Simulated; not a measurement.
# Sr8N4Br4, PBE: a self-consistent calculation at fixed positions

Program: an electronic-structure code (development build), plane waves with its own PAW datasets. The cell is a slab in vacuum. It was generated, and needn't be a real material.

## Input

Lengths are in Å, energies in eV and positions fractional. Keys for the starting density, mixing and convergence are left out.

```yaml
crystal:
  lattice:
    - [7.396188, 0.0, 0.0]
    - [0.032953, 3.801942, 0.0]
    - [0.0, 0.0, 28.24029062]
  atoms:
    - { symbol: Sr, position: [0.647948, 0.888104, 0.3009884] }
    - { symbol: Sr, position: [0.513165, 0.269668, 0.4179418] }
    - { symbol: Sr, position: [0.381693, 0.829667, 0.53799483] }
    - { symbol: Sr, position: [0.258874, 0.338767, 0.63637547] }
    - { symbol: Sr, position: [0.300652, 0.423915, 0.30688064] }
    - { symbol: Sr, position: [0.152805, 0.917893, 0.42826322] }
    - { symbol: Sr, position: [0.05182, 0.407577, 0.53262326] }
    - { symbol: Sr, position: [0.881663, 0.905658, 0.65488226] }
    - { symbol: "N", position: [0.418577, 0.923717, 0.36780164] }
    - { symbol: "N", position: [0.266326, 0.396376, 0.47410848] }
    - { symbol: "N", position: [0.140577, 0.896716, 0.58475106] }
    - { symbol: "N", position: [0.973562, 0.441472, 0.68581984] }
    - { symbol: Br, position: [0.902737, 0.356799, 0.36076048] }
    - { symbol: Br, position: [0.761083, 0.884758, 0.47340562] }
    - { symbol: Br, position: [0.605364, 0.382252, 0.59786036] }
    - { symbol: Br, position: [0.481758, 0.806605, 0.6990116] }
kpoints:
  mp_grid: { grid: [3, 5, 1], shift: [0.5, 0.5, 0.0] }
magnetization:
  spin_polarized: false
scf:
  occupations: { method: fermi_dirac }
  lower_state_search: "off"
hamiltonian:
  pseudopotentials: { kind: paw }
  xc: pbe
efield:
  axis: 3
  dipole_correction: true
basis:
  ecutwfc: 420
```

## Result

- Free energy: -41032.3184 eV per cell, -2564.5199 eV per atom (its zero depends on the PAW datasets)
- Energy extrapolated to zero smearing: -41032.1560 eV per cell
- Valence electrons: 128
- k-points at the start of the run: 8
- Spin: not polarised

Electrons near each atom are the smooth valence density's integral over a sphere (radii in Å: Sr 1.40, N 1.02, Br 1.40). The spheres may overlap, only waves up to 11 Å⁻¹ are summed, and the values aren't ionic charges.

| Atom | Electrons |
|---|---|
| Sr 1 | 8.11 |
| Sr 2 | 8.46 |
| Sr 3 | 8.32 |
| Sr 4 | 8.24 |
| Sr 5 | 8.09 |
| Sr 6 | 8.24 |
| Sr 7 | 8.32 |
| Sr 8 | 8.37 |
| N 9 | 4.79 |
| N 10 | 4.81 |
| N 11 | 4.82 |
| N 12 | 4.59 |
| Br 13 | 6.14 |
| Br 14 | 6.17 |
| Br 15 | 6.20 |
| Br 16 | 6.08 |

Long-wave Fourier components of the smooth valence density, as its integral over the cell times exp(-iG·r), in electrons:

| h k l | d, Å | Re | Im |
|---|---|---|---|
| 0 0 1 | 28.240 | -89.0 | -1.00 |
| 0 0 2 | 14.120 | 13.6 | -1.80 |
| 0 0 3 | 9.413 | 26.4 | 3.57 |
| 1 0 0 | 7.396 | -6.40 | -16.4 |
| 1 0 1 | 7.155 | 2.19 | 26.3 |
| 1 0 -1 | 7.155 | 1.01 | 4.08 |
| 0 0 4 | 7.060 | -13.5 | 0.82 |
| 1 0 2 | 6.552 | 3.46 | -22.6 |
| 1 0 -2 | 6.552 | 6.90 | -0.35 |
| 1 0 3 | 5.816 | -0.70 | 7.71 |
| 1 0 -3 | 5.816 | -7.15 | 4.15 |
| 0 0 5 | 5.648 | -11.0 | -6.87 |
| 1 0 4 | 5.107 | -5.22 | 5.31 |
| 1 0 -4 | 5.107 | 2.75 | -5.80 |

This state isn't known to be the ground state.
